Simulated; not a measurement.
# Zn2Se2, PBE with spin-orbit coupling: a self-consistent calculation at fixed positions

Program: an electronic-structure code (development build), plane waves with its own PAW datasets. The cell is strained, with displaced atoms. It was generated, and needn't be a real material.

## Input

Lengths are in Å, energies in eV and positions fractional. Keys for the starting density, mixing and convergence are left out.

```yaml
crystal:
  lattice:
    - [-2.891184, 5.763028, 2.94965]
    - [2.853651, 0.036401, 2.839314]
    - [2.792228, 2.783123, 0.097825]
  atoms:
    - { symbol: Zn, position: [0.131366, 0.352099, 0.255781] }
    - { symbol: Zn, position: [0.651985, 0.87063, 0.260659] }
    - { symbol: Se, position: [0.978274, 0.973543, 0.011719] }
    - { symbol: Se, position: [0.500412, 0.513592, 0.988984] }
kpoints:
  mp_grid: { grid: [3, 5, 6], shift: [0.0, 0.0, 0.5] }
magnetization:
  noncollinear: true
  spin_orbit: true
scf:
  occupations: { method: fermi_dirac }
hamiltonian:
  pseudopotentials: { kind: paw_fr }
  xc: pbe
basis:
  ecutwfc: 420
```

## Result

- Free energy: -17579.0059 eV per cell, -4394.7515 eV per atom (its zero depends on the PAW datasets)
- Energy extrapolated to zero smearing: -17579.0059 eV per cell
- Valence electrons: 56
- k-points at the start of the run: 45
- Spin: spinor wavefunctions, with every site's spin moment under 0.01 μB

Electrons near each atom are the smooth valence density's integral over a sphere (radii in Å: Zn 1.40, Se 1.40). The spheres may overlap, only waves up to 11 Å⁻¹ are summed, and the values aren't ionic charges.

| Atom | Electrons |
|---|---|
| Zn 1 | 11.27 |
| Zn 2 | 11.56 |
| Se 3 | 15.29 |
| Se 4 | 15.16 |

Long-wave Fourier components of the smooth valence density, as its integral over the cell times exp(-iG·r), in electrons:

| h k l | d, Å | Re | Im |
|---|---|---|---|
| 1 0 0 | 6.668 | 0.93 | 2.93 |
| 0 1 1 | 3.417 | -0.93 | 0.32 |
| 0 1 0 | 3.370 | 0.68 | 2.26 |
| 2 0 0 | 3.334 | 19.2 | -14.1 |
| 1 0 1 | 3.321 | 0.84 | -1.20 |
| 1 1 1 | 3.305 | 24.1 | 19.9 |
| 1 -1 0 | 3.248 | 26.2 | 17.8 |
| 0 0 1 | 3.155 | 21.6 | -17.3 |
| 1 -1 -1 | 2.831 | 4.83 | 2.84 |
| 2 0 1 | 2.819 | 5.15 | 6.92 |
| 1 1 0 | 2.815 | 4.26 | 2.50 |
| 2 1 1 | 2.650 | -2.47 | 6.39 |
| 2 -1 0 | 2.612 | -0.53 | 1.27 |
| 1 0 -1 | 2.538 | -0.69 | 3.29 |

This state isn't known to be the ground state.
